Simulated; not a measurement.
# Yb2Sm4, PBE +U with spin-orbit coupling: a self-consistent calculation at fixed positions

Program: an electronic-structure code (development build), plane waves with its own PAW datasets. The cell is a known structure type with other elements put in, at an estimated volume. It was generated, and needn't be a real material.

## Input

Lengths are in Å, energies in eV and positions fractional. Keys for the starting density, mixing and convergence are left out.

```yaml
crystal:
  lattice:
    - [-2.621971, 4.199856, 4.339756]
    - [5.243943, 0.0, 0.0]
    - [2.621971, 4.199856, -4.339756]
  atoms:
    - { symbol: Yb, position: [0.8003, 0.5503, 0.6997] }
    - { symbol: Yb, position: [0.1997, 0.4497, 0.3003] }
    - { symbol: Sm, position: [0.2228, 0.1641, 0.8946] }
    - { symbol: Sm, position: [0.6054, 0.1641, 0.2772] }
    - { symbol: Sm, position: [0.7772, 0.8359, 0.1054] }
    - { symbol: Sm, position: [0.3946, 0.8359, 0.7228] }
kpoints:
  mp_grid: { grid: [3, 4, 3], shift: [0.0, 0.0, 0.0] }
magnetization:
  noncollinear: true
  spin_orbit: true
scf:
  occupations: { method: fermi_dirac, width: 0.0732 }
hamiltonian:
  pseudopotentials: { kind: paw_fr }
  xc: pbe
  hubbard:
    projectors: all-electron-ortho-atomic
    sites: [{ species: Sm, l: f, u: 3.92, j: 0.9 }]
basis:
  ecutwfc: 420
```

## Result

- Free energy: -60628.6822 eV per cell, -10104.7804 eV per atom (its zero depends on the PAW datasets)
- Energy extrapolated to zero smearing: -60628.5506 eV per cell
- Valence electrons: 112
- k-points at the start of the run: 14
- Spin: spinor wavefunctions, with every site's spin moment under 0.01 μB

Electrons near each atom are the smooth valence density's integral over a sphere (radii in Å: Yb 1.40, Sm 1.40). The spheres may overlap, only waves up to 11 Å⁻¹ are summed, and the values aren't ionic charges.

| Atom | Electrons |
|---|---|
| Yb 1 | 21.95 |
| Yb 2 | 21.95 |
| Sm 3 | 13.98 |
| Sm 4 | 13.98 |
| Sm 5 | 13.98 |
| Sm 6 | 13.98 |

Eigenvalues of the Hubbard occupation matrices (spin and orbital together):

- Sm 3 4f: 0.00 0.00 0.00 0.00 0.00 0.00 0.00 0.00 0.97 0.97 0.97 0.97 0.97 0.97
- Sm 4 4f: 0.00 0.00 0.00 0.00 0.00 0.00 0.00 0.00 0.97 0.97 0.97 0.97 0.97 0.97
- Sm 5 4f: 0.00 0.00 0.00 0.00 0.00 0.00 0.00 0.00 0.97 0.97 0.97 0.97 0.97 0.97
- Sm 6 4f: 0.00 0.00 0.00 0.00 0.00 0.00 0.00 0.00 0.97 0.97 0.97 0.97 0.97 0.97

Long-wave Fourier components of the smooth valence density, as its integral over the cell times exp(-iG·r), in electrons:

| h k l | d, Å | Re | Im |
|---|---|---|---|
| 0 0 1 | 6.036 | 3.34 | 0.00 |
| 1 0 0 | 6.036 | -3.34 | 0.00 |
| 0 1 0 | 4.488 | -13.2 | 0.00 |
| 1 -1 -1 | 4.488 | -13.2 | 0.00 |
| 1 0 -1 | 4.340 | 9.61 | 0.00 |
| 1 0 1 | 4.200 | -4.95 | 0.00 |
| 0 1 -1 | 3.106 | 31.1 | 0.00 |
| 1 1 0 | 3.106 | -31.1 | 0.00 |
| 1 -1 -2 | 3.106 | 31.1 | 0.00 |
| 2 -1 -1 | 3.106 | -31.1 | 0.00 |
| 0 1 2 | 3.067 | 45.0 | 0.00 |
| 1 1 1 | 3.067 | 45.0 | 0.00 |
| 1 -1 1 | 3.067 | 45.0 | 0.00 |
| 2 -1 0 | 3.067 | 45.0 | 0.00 |

A later search on this cell and these settings reached a state 658 meV per atom lower, so the state above isn't the ground state. An open f shell has many self-consistent states, and a run often ends in a higher one.
